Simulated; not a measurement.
# Se2F2Ir2, PBE with spin-orbit coupling: a self-consistent calculation at fixed positions

Program: an electronic-structure code (development build), plane waves with its own PAW datasets. The cell is a known structure type with other elements put in, at an estimated volume. It was generated, and needn't be a real material.

## Input

Lengths are in Å, energies in eV and positions fractional. Keys for the starting density, mixing and convergence are left out.

```yaml
crystal:
  lattice:
    - [3.612511, 0.0, 0.0]
    - [0.0, 3.612511, 0.0]
    - [0.0, 0.0, 6.464259]
  atoms:
    - { symbol: Se, position: [0.25, 0.25, 0.645] }
    - { symbol: Se, position: [0.75, 0.75, 0.355] }
    - { symbol: F, position: [0.75, 0.25, 0.0] }
    - { symbol: F, position: [0.25, 0.75, 0.0] }
    - { symbol: Ir, position: [0.25, 0.25, 0.2295], spin: 1, spin_axis: [0.0, 0.0, 1.0] }
    - { symbol: Ir, position: [0.75, 0.75, 0.7705], spin: 1, spin_axis: [0.0, 0.0, 1.0] }
kpoints:
  mp_grid: { grid: [5, 5, 3], shift: [0.5, 0.5, 0.5] }
magnetization:
  noncollinear: true
  spin_orbit: true
scf:
  occupations: { method: fermi_dirac, width: 0.0236 }
hamiltonian:
  pseudopotentials: { kind: paw_fr }
  xc: pbe
basis:
  ecutwfc: 420
```

## Result

- Free energy: -36484.2966 eV per cell, -6080.7161 eV per atom (its zero depends on the PAW datasets)
- Energy extrapolated to zero smearing: -36484.2937 eV per cell
- Valence electrons: 80
- k-points at the start of the run: 12
- Spin: spinor wavefunctions, with every site's spin moment under 0.01 μB

Electrons near each atom are the smooth valence density's integral over a sphere (radii in Å: Se 1.40, F 0.96, Ir 1.40). The spheres may overlap, only waves up to 11 Å⁻¹ are summed, and the values aren't ionic charges.

| Atom | Electrons |
|---|---|
| Se 1 | 14.98 |
| Se 2 | 14.98 |
| F 3 | 6.68 |
| F 4 | 6.68 |
| Ir 5 | 15.71 |
| Ir 6 | 15.71 |

Long-wave Fourier components of the smooth valence density, as its integral over the cell times exp(-iG·r), in electrons:

| h k l | d, Å | Re | Im |
|---|---|---|---|
| 0 0 1 | 6.464 | -0.75 | 0.00 |
| 0 0 2 | 3.232 | -15.1 | 0.00 |
| 0 1 1 | 3.154 | -3.04 | 0.00 |
| 0 1 -1 | 3.154 | 3.04 | 0.00 |
| 1 0 1 | 3.154 | -3.04 | 0.00 |
| 1 0 -1 | 3.154 | 3.04 | 0.00 |
| 1 1 0 | 2.554 | -25.9 | 0.00 |
| 1 -1 0 | 2.554 | 25.9 | 0.00 |
| 0 1 2 | 2.409 | -21.6 | 0.00 |
| 0 1 -2 | 2.409 | 21.6 | 0.00 |
| 1 0 2 | 2.409 | -21.6 | 0.00 |
| 1 0 -2 | 2.409 | 21.6 | 0.00 |
| 1 1 1 | 2.376 | 18.7 | 0.00 |
| 1 1 -1 | 2.376 | 18.7 | 0.00 |

This state isn't known to be the ground state.
